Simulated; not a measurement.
# SbVO3, r2SCAN: a self-consistent calculation at fixed positions

Program: an electronic-structure code (development build), plane waves with its own PAW datasets. The cell is a known structure type with other elements put in, at an estimated volume. It was generated, and needn't be a real material.

## Input

Lengths are in Å, energies in eV and positions fractional. Keys for the starting density, mixing and convergence are left out.

```yaml
crystal:
  lattice:
    - [3.87400958, 0.0, 0.0]
    - [0.0, 4.07836348, 0.0]
    - [0.0, 0.0, 3.75294684]
  atoms:
    - { symbol: Sb, position: [0.0, 0.0, 0.0] }
    - { symbol: V, position: [0.5, 0.5, 0.5] }
    - { symbol: O, position: [0.5, 0.5, 0.0] }
    - { symbol: O, position: [0.5, 0.0, 0.5] }
    - { symbol: O, position: [0.0, 0.5, 0.5] }
kpoints:
  mp_grid: { grid: [5, 5, 5], shift: [0.0, 0.5, 0.0] }
magnetization:
  spin_polarized: false
scf:
  occupations: { method: fermi_dirac }
  lower_state_search: "off"
hamiltonian:
  pseudopotentials: { kind: paw }
  xc: r2scan
basis:
  ecutwfc: 500
```

## Result

- Free energy: -11121.6983 eV per cell, -2224.3397 eV per atom (its zero depends on the PAW datasets)
- Energy extrapolated to zero smearing: -11121.6366 eV per cell
- Valence electrons: 46
- k-points at the start of the run: 27
- Spin: not polarised

Electrons near each atom are the smooth valence density's integral over a sphere (radii in Å: Sb 1.40, V 1.40, O 0.95). The spheres may overlap, only waves up to 11 Å⁻¹ are summed, and the values aren't ionic charges.

| Atom | Electrons |
|---|---|
| Sb 1 | 12.60 |
| V 2 | 13.28 |
| O 3 | 5.74 |
| O 4 | 5.64 |
| O 5 | 5.70 |

Long-wave Fourier components of the smooth valence density, as its integral over the cell times exp(-iG·r), in electrons:

| h k l | d, Å | Re | Im |
|---|---|---|---|
| 0 1 0 | 4.078 | -4.26 | 0.00 |
| 1 0 0 | 3.874 | -4.25 | 0.00 |
| 0 0 1 | 3.753 | -4.23 | 0.00 |
| 1 1 0 | 2.809 | 11.8 | 0.00 |
| 1 -1 0 | 2.809 | 11.8 | 0.00 |
| 0 1 1 | 2.762 | 11.6 | 0.00 |
| 0 1 -1 | 2.762 | 11.6 | 0.00 |
| 1 0 1 | 2.696 | 11.4 | 0.00 |
| 1 0 -1 | 2.696 | 11.4 | 0.00 |
| 1 1 1 | 2.249 | 10.8 | 0.00 |
| 1 1 -1 | 2.249 | 10.8 | 0.00 |
| 1 -1 1 | 2.249 | 10.8 | 0.00 |
| 1 -1 -1 | 2.249 | 10.8 | 0.00 |
| 0 2 0 | 2.039 | 21.2 | 0.00 |

This state isn't known to be the ground state.
